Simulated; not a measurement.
# NdBi2O4Pb, a composed functional: a self-consistent calculation at fixed positions

Program: an electronic-structure code (development build), plane waves with its own PAW datasets. The cell is a known structure type with other elements put in, then strained and with its atoms displaced. It was generated, and needn't be a real material.

## Input

Lengths are in Å, energies in eV and positions fractional. Keys for the starting density, mixing and convergence are left out.

```yaml
crystal:
  lattice:
    - [3.869218, -0.015483, -0.027221]
    - [-0.015483, 3.980752, -0.06376]
    - [-0.063895, -0.149663, 9.163368]
  atoms:
    - { symbol: Nd, position: [0.994143, 0.999719, 0.997338] }
    - { symbol: Bi, position: [0.498999, 0.499977, 0.727164] }
    - { symbol: Bi, position: [0.491723, 0.495853, 0.276611] }
    - { symbol: O, position: [0.497941, 0.997217, 0.843016] }
    - { symbol: O, position: [0.001273, 0.490309, 0.837385] }
    - { symbol: O, position: [0.493233, 0.986142, 0.161831] }
    - { symbol: O, position: [0.000831, 0.509171, 0.160267] }
    - { symbol: Pb, position: [0.002835, 0.01016, 0.497188] }
kpoints:
  mp_grid: { grid: [5, 5, 2], shift: [0.5, 0.5, 0.5] }
magnetization:
  spin_polarized: false
scf:
  occupations: { method: fermi_dirac }
  lower_state_search: standard
hamiltonian:
  pseudopotentials: { kind: paw }
  xc: { exchange: r2scan, correlation: pbe }
total_charge: -1
basis:
  ecutwfc: 500
```

## Result

- Free energy: -46343.9614 eV per cell, -5792.9952 eV per atom (its zero depends on the PAW datasets)
- Energy extrapolated to zero smearing: -46343.7349 eV per cell
- Valence electrons: 83
- k-points at the start of the run: 25
- Spin: not polarised

Electrons near each atom are the smooth valence density's integral over a sphere (radii in Å: Nd 1.40, Bi 1.40, O 0.95, Pb 1.40). The spheres may overlap, only waves up to 11 Å⁻¹ are summed, and the values aren't ionic charges.

| Atom | Electrons |
|---|---|
| Nd 1 | 11.56 |
| Bi 2 | 12.86 |
| Bi 3 | 12.84 |
| O 4 | 5.77 |
| O 5 | 5.79 |
| O 6 | 5.75 |
| O 7 | 5.77 |
| Pb 8 | 12.12 |

Long-wave Fourier components of the smooth valence density, as its integral over the cell times exp(-iG·r), in electrons:

| h k l | d, Å | Re | Im |
|---|---|---|---|
| 0 0 1 | 9.159 | 7.89 | -0.03 |
| 0 0 2 | 4.580 | -9.98 | 1.23 |
| 0 1 0 | 3.979 | -1.58 | -0.33 |
| 1 0 0 | 3.869 | -1.57 | -0.77 |
| 0 1 -1 | 3.694 | 1.74 | 1.08 |
| 0 1 1 | 3.607 | 2.81 | 0.73 |
| 1 0 -1 | 3.582 | 2.51 | 0.31 |
| 1 0 1 | 3.546 | 1.43 | 0.40 |
| 0 1 -2 | 3.053 | 28.8 | -0.78 |
| 0 0 3 | 3.053 | -11.8 | -0.11 |
| 1 0 -2 | 2.976 | 28.4 | 0.70 |
| 0 1 2 | 2.957 | 29.5 | -0.14 |
| 1 0 2 | 2.935 | 28.0 | 0.60 |
| 1 -1 0 | 2.785 | 9.95 | 1.04 |

This state isn't known to be the ground state.
